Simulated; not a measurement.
# As6Zn8Hf2, PBE: a self-consistent calculation at fixed positions

Program: an electronic-structure code (development build), plane waves with its own PAW datasets. The cell is a known structure type with other elements put in, at an estimated volume. It was generated, and needn't be a real material.

## Input

Lengths are in Å, energies in eV and positions fractional. Keys for the starting density, mixing and convergence are left out.

```yaml
crystal:
  lattice:
    - [4.273194, 0.0, 0.0]
    - [2.136592, 3.700698, 0.0]
    - [0.0, 0.0, 22.557225]
  atoms:
    - { symbol: As, position: [0.66666, 0.66667, 0.75] }
    - { symbol: As, position: [0.33333, 0.33333, 0.25] }
    - { symbol: As, position: [0.66666, 0.66667, 0.0858] }
    - { symbol: As, position: [0.33333, 0.33333, 0.5858] }
    - { symbol: As, position: [0.66666, 0.66667, 0.4142] }
    - { symbol: As, position: [0.33333, 0.33334, 0.9142] }
    - { symbol: Zn, position: [0.66666, 0.66667, 0.61404] }
    - { symbol: Zn, position: [0.33333, 0.33333, 0.11404] }
    - { symbol: Zn, position: [0.66666, 0.66667, 0.88596] }
    - { symbol: Zn, position: [0.33333, 0.33334, 0.38596] }
    - { symbol: Zn, position: [0.66666, 0.66667, 0.19542] }
    - { symbol: Zn, position: [0.33333, 0.33333, 0.69542] }
    - { symbol: Zn, position: [0.66666, 0.66667, 0.30458] }
    - { symbol: Zn, position: [0.33333, 0.33334, 0.80458] }
    - { symbol: Hf, position: [0.0, 0.0, 0.0] }
    - { symbol: Hf, position: [0.0, 0.0, 0.5] }
kpoints:
  mp_grid: { grid: [5, 5, 1], shift: [0.0, 0.0, 0.0] }
magnetization:
  spin_polarized: false
scf:
  occupations: { method: cold, width: 0.0966 }
  lower_state_search: "off"
hamiltonian:
  pseudopotentials: { kind: paw }
  xc: pbe
basis:
  ecutwfc: 420
```

## Result

- Free energy: -87130.6741 eV per cell, -5445.6671 eV per atom (its zero depends on the PAW datasets)
- Energy extrapolated to zero smearing: -87130.6728 eV per cell
- Valence electrons: 238
- k-points at the start of the run: 5
- Spin: not polarised

Electrons near each atom are the smooth valence density's integral over a sphere (radii in Å: As 1.40, Zn 1.40, Hf 1.40). The spheres may overlap, only waves up to 11 Å⁻¹ are summed, and the values aren't ionic charges.

| Atom | Electrons |
|---|---|
| As 1 | 13.92 |
| As 2 | 13.92 |
| As 3 | 14.15 |
| As 4 | 14.15 |
| As 5 | 14.15 |
| As 6 | 14.15 |
| Zn 7 | 11.21 |
| Zn 8 | 11.21 |
| Zn 9 | 11.21 |
| Zn 10 | 11.21 |
| Zn 11 | 11.26 |
| Zn 12 | 11.26 |
| Zn 13 | 11.26 |
| Zn 14 | 11.26 |
| Hf 15 | 23.57 |
| Hf 16 | 23.57 |

Long-wave Fourier components of the smooth valence density, as its integral over the cell times exp(-iG·r), in electrons:

| h k l | d, Å | Re | Im |
|---|---|---|---|
| 0 0 2 | 11.279 | 19.0 | 0.00 |
| 0 0 4 | 5.639 | 10.0 | 0.00 |
| 0 0 6 | 3.760 | -26.9 | 0.00 |
| 1 1 0 | 3.701 | -32.4 | 0.00 |
| 0 1 0 | 3.701 | -32.4 | 0.00 |
| 1 0 0 | 3.701 | -32.4 | 0.00 |
| 0 1 1 | 3.652 | 9.65 | 0.00 |
| 0 1 -1 | 3.652 | -9.65 | 0.00 |
| 1 0 1 | 3.652 | 9.65 | 0.00 |
| 1 0 -1 | 3.652 | -9.65 | 0.00 |
| 1 1 1 | 3.652 | -9.65 | 0.00 |
| 1 1 -1 | 3.652 | 9.65 | 0.00 |
| 1 1 2 | 3.516 | 50.0 | 0.00 |
| 1 1 -2 | 3.516 | 50.0 | 0.00 |

This state isn't known to be the ground state.
